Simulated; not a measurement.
# Ca2F12Ti2, PBE +U: a self-consistent calculation at fixed positions

Program: an electronic-structure code (development build), plane waves with its own PAW datasets. The cell matches entry 1533036 of the Crystallography Open Database, at 0.993 times its volume per atom.

## Input

Lengths are in Å, energies in eV and positions fractional. Keys for the starting density, mixing and convergence are left out.

```yaml
crystal:
  lattice:
    - [2.87840494, 1.66184368, 4.70041383]
    - [-5.75680989, 3.32368736, 9.40082765]
    - [0.0, -3.32369733, 4.70041383]
  atoms:
    - { symbol: Ca, position: [0.5, 0.25, 0.5] }
    - { symbol: Ca, position: [0.5, 0.75, 0.5] }
    - { symbol: F, position: [0.234, 0.362, 0.234] }
    - { symbol: F, position: [0.234, 0.862, 0.234] }
    - { symbol: F, position: [0.234, 0.117, 0.724] }
    - { symbol: F, position: [0.234, 0.617, 0.724] }
    - { symbol: F, position: [0.724, 0.117, 0.234] }
    - { symbol: F, position: [0.724, 0.617, 0.234] }
    - { symbol: F, position: [0.766, 0.138, 0.766] }
    - { symbol: F, position: [0.766, 0.638, 0.766] }
    - { symbol: F, position: [0.276, 0.383, 0.766] }
    - { symbol: F, position: [0.276, 0.883, 0.766] }
    - { symbol: F, position: [0.766, 0.383, 0.276] }
    - { symbol: F, position: [0.766, 0.883, 0.276] }
    - { symbol: Ti, position: [0.0, 0.0, 0.0] }
    - { symbol: Ti, position: [0.0, 0.5, 0.0] }
kpoints:
  mp_grid: { grid: [4, 2, 4], shift: [0.0, 0.5, 0.0] }
magnetization:
  spin_polarized: false
scf:
  occupations: { method: fermi_dirac }
hamiltonian:
  pseudopotentials: { kind: paw }
  xc: pbe
  hubbard:
    projectors: all-electron-ortho-atomic
    sites: [{ species: Ti, l: d, u_eff: 1.08 }]
basis:
  ecutwfc: 420
```

## Result

- Free energy: -18354.8578 eV per cell, -1147.1786 eV per atom (its zero depends on the PAW datasets)
- Energy extrapolated to zero smearing: -18354.8578 eV per cell
- Valence electrons: 128
- k-points at the start of the run: 10
- Spin: not polarised

Electrons near each atom are the smooth valence density's integral over a sphere (radii in Å: Ca 1.40, F 0.96, Ti 1.40). The spheres may overlap, only waves up to 11 Å⁻¹ are summed, and the values aren't ionic charges.

| Atom | Electrons |
|---|---|
| Ca 1 | 8.75 |
| Ca 2 | 8.75 |
| F 3 | 6.73 |
| F 4 | 6.73 |
| F 5 | 6.73 |
| F 6 | 6.73 |
| F 7 | 6.73 |
| F 8 | 6.73 |
| F 9 | 6.73 |
| F 10 | 6.73 |
| F 11 | 6.73 |
| F 12 | 6.73 |
| F 13 | 6.73 |
| F 14 | 6.73 |
| Ti 15 | 11.80 |
| Ti 16 | 11.80 |

Eigenvalues of the Hubbard occupation matrices (for one spin):

- Ti 15 3d: 0.15 0.16 0.16 0.26 0.26
- Ti 16 3d: 0.15 0.16 0.16 0.26 0.26

Long-wave Fourier components of the smooth valence density, as the integral over the cell of the density times exp(-iG·r), in electrons:

| h k l | d, Å | Re | Im |
|---|---|---|---|
| 0 2 0 | 4.700 | 4.20 | 0.00 |
| 0 0 1 | 4.700 | 4.20 | 0.00 |
| 1 0 0 | 4.700 | 4.20 | 0.00 |
| 1 2 1 | 4.700 | 31.0 | 0.00 |
| 1 0 1 | 4.071 | 54.3 | 0.00 |
| 0 2 1 | 4.071 | 54.3 | 0.00 |
| 1 2 0 | 4.071 | 54.3 | 0.00 |
| 0 2 -1 | 2.878 | 3.03 | 0.00 |
| 1 -2 0 | 2.878 | 3.03 | 0.00 |
| 1 2 2 | 2.878 | 4.76 | 0.00 |
| 2 2 1 | 2.878 | 4.76 | 0.00 |
| 1 0 -1 | 2.878 | 3.03 | 0.00 |
| 1 4 1 | 2.878 | 4.76 | 0.00 |
| 1 -2 1 | 2.455 | -4.58 | 0.00 |

This state isn't known to be the ground state.
